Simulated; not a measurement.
# Te4In4Br4, a composed functional: a self-consistent calculation at fixed positions

Program: an electronic-structure code (development build), plane waves with its own PAW datasets. The cell is strained, with displaced atoms. It was generated, and needn't be a real material.

## Input

Lengths are in Å, energies in eV and positions fractional. Keys for the starting density, mixing and convergence are left out.

```yaml
crystal:
  lattice:
    - [7.079458, -0.04499, -0.155192]
    - [-0.046379, 7.788954, -0.217405]
    - [3.199112, -0.233445, 7.353259]
  atoms:
    - { symbol: Te, position: [0.736812, 0.144308, 0.455698] }
    - { symbol: Te, position: [0.727281, 0.63197, 0.078801] }
    - { symbol: Te, position: [0.227722, 0.867816, 0.565695] }
    - { symbol: Te, position: [0.259718, 0.340048, 0.938806] }
    - { symbol: In, position: [0.843938, 0.311775, 0.098713] }
    - { symbol: In, position: [0.639725, 0.82308, 0.397875] }
    - { symbol: In, position: [0.153004, 0.674584, 0.908548] }
    - { symbol: In, position: [0.42149, 0.206099, 0.59338] }
    - { symbol: Br, position: [0.785236, 0.118235, 0.920569] }
    - { symbol: Br, position: [0.738571, 0.593054, 0.585336] }
    - { symbol: Br, position: [0.20126, 0.90856, 0.095014] }
    - { symbol: Br, position: [0.283489, 0.385093, 0.43859] }
kpoints:
  mp_grid: { grid: [3, 3, 3], shift: [0.5, 0.5, 0.0] }
magnetization:
  spin_polarized: false
scf:
  occupations: { method: gaussian, width: 0.0998 }
  lower_state_search: "off"
hamiltonian:
  pseudopotentials: { kind: paw }
  xc: { exchange: { pbe: 0.84, b88: 0.16 }, correlation: pbe }
basis:
  ecutwfc: 420
```

## Result

- Free energy: -61478.3188 eV per cell, -5123.1932 eV per atom (its zero depends on the PAW datasets)
- Energy extrapolated to zero smearing: -61478.3188 eV per cell
- Valence electrons: 144
- k-points at the start of the run: 14
- Spin: not polarised

Electrons near each atom are the smooth valence density's integral over a sphere (radii in Å: Te 1.40, In 1.40, Br 1.40). The spheres may overlap, only waves up to 11 Å⁻¹ are summed, and the values aren't ionic charges.

| Atom | Electrons |
|---|---|
| Te 1 | 14.59 |
| Te 2 | 14.18 |
| Te 3 | 14.09 |
| Te 4 | 14.19 |
| In 5 | 11.78 |
| In 6 | 11.52 |
| In 7 | 11.48 |
| In 8 | 12.10 |
| Br 9 | 6.34 |
| Br 10 | 6.05 |
| Br 11 | 6.14 |
| Br 12 | 6.17 |

Long-wave Fourier components of the smooth valence density, as its integral over the cell times exp(-iG·r), in electrons:

| h k l | d, Å | Re | Im |
|---|---|---|---|
| 0 1 0 | 7.779 | -0.33 | -4.89 |
| 0 0 1 | 7.413 | -1.41 | -0.23 |
| 1 0 0 | 6.553 | -5.04 | 3.55 |
| 1 0 1 | 6.215 | 53.4 | -3.07 |
| 0 1 -1 | 5.526 | -32.4 | 0.04 |
| 0 1 1 | 5.220 | -25.9 | 0.09 |
| 1 1 0 | 5.039 | -2.01 | 4.22 |
| 1 -1 0 | 4.986 | -7.52 | -5.42 |
| 1 -1 1 | 4.947 | 17.4 | 0.99 |
| 1 1 1 | 4.769 | -18.1 | -4.98 |
| 1 0 -1 | 4.186 | -4.20 | -3.22 |
| 1 0 2 | 3.925 | 3.78 | -0.22 |
| 0 2 0 | 3.889 | -30.3 | 0.60 |
| 1 1 -1 | 3.747 | 12.2 | -8.48 |

This state isn't known to be the ground state.
